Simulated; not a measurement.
# O3Au2Rb2Na4, a composed functional: a self-consistent calculation at fixed positions

Program: an electronic-structure code (development build), plane waves with its own PAW datasets. The cell is a crystal's, with a point defect. It was generated, and needn't be a real material.

## Input

Lengths are in Å, energies in eV and positions fractional. Keys for the starting density, mixing and convergence are left out.

```yaml
crystal:
  lattice:
    - [9.951179, 0.029583, 0.066613]
    - [0.016659, 5.800686, 0.032883]
    - [0.027419, 0.024037, 4.147197]
  atoms:
    - { symbol: O, position: [0.355394, 0.70549, 0.499488] }
    - { symbol: O, position: [0.156447, 0.235782, 0.00397] }
    - { symbol: O, position: [0.838483, 0.795749, 0.004192] }
    - { symbol: Au, position: [0.492914, 0.501304, 0.538769] }
    - { symbol: Au, position: [0.991685, 0.995333, 0.032023] }
    - { symbol: Rb, position: [0.492476, 0.995757, 0.986794] }
    - { symbol: Rb, position: [0.003112, 0.519622, 0.511649] }
    - { symbol: Na, position: [0.731607, 0.429345, 0.020658] }
    - { symbol: Na, position: [0.268237, 0.593277, 0.009295] }
    - { symbol: Na, position: [0.233189, 0.065912, 0.494619] }
    - { symbol: Na, position: [0.777827, 0.934525, 0.480207] }
kpoints:
  mp_grid: { grid: [2, 3, 4], shift: [0.0, 0.5, 0.5] }
magnetization:
  spin_polarized: false
scf:
  occupations: { method: fermi_dirac }
  lower_state_search: "off"
hamiltonian:
  pseudopotentials: { kind: paw }
  xc: { exchange: r2scan, correlation: pbesol }
basis:
  ecutwfc: 500
```

## Result

- Free energy: -40596.8641 eV per cell, -3690.6240 eV per atom (its zero depends on the PAW datasets)
- Energy extrapolated to zero smearing: -40596.8629 eV per cell
- Valence electrons: 110
- k-points at the start of the run: 12
- Spin: not polarised

Electrons near each atom are the smooth valence density's integral over a sphere (radii in Å: O 0.95, Au 1.40, Rb 1.40, Na 1.40). The spheres may overlap, only waves up to 11 Å⁻¹ are summed, and the values aren't ionic charges.

| Atom | Electrons |
|---|---|
| O 1 | 5.78 |
| O 2 | 5.58 |
| O 3 | 5.69 |
| Au 4 | 18.21 |
| Au 5 | 18.05 |
| Rb 6 | 7.49 |
| Rb 7 | 7.49 |
| Na 8 | 8.27 |
| Na 9 | 8.36 |
| Na 10 | 8.31 |
| Na 11 | 8.38 |

Long-wave Fourier components of the smooth valence density, as its integral over the cell times exp(-iG·r), in electrons:

| h k l | d, Å | Re | Im |
|---|---|---|---|
| 1 0 0 | 9.950 | 3.11 | -5.04 |
| 0 1 0 | 5.800 | 1.17 | 7.72 |
| 1 1 0 | 5.024 | 20.9 | 0.40 |
| 1 -1 0 | 4.999 | 27.9 | 5.16 |
| 2 0 0 | 4.975 | 8.19 | 9.43 |
| 0 0 1 | 4.147 | 5.29 | -1.31 |
| 1 0 1 | 3.846 | 23.2 | -1.17 |
| 1 0 -1 | 3.810 | 20.2 | 11.7 |
| 2 1 0 | 3.787 | -18.6 | 0.70 |
| 2 -1 0 | 3.766 | 16.6 | 2.58 |
| 0 1 1 | 3.392 | 13.3 | -9.63 |
| 0 1 -1 | 3.355 | 12.7 | 1.54 |
| 3 0 0 | 3.317 | -6.04 | -2.28 |
| 1 1 1 | 3.224 | 0.43 | 0.83 |

This state isn't known to be the ground state.
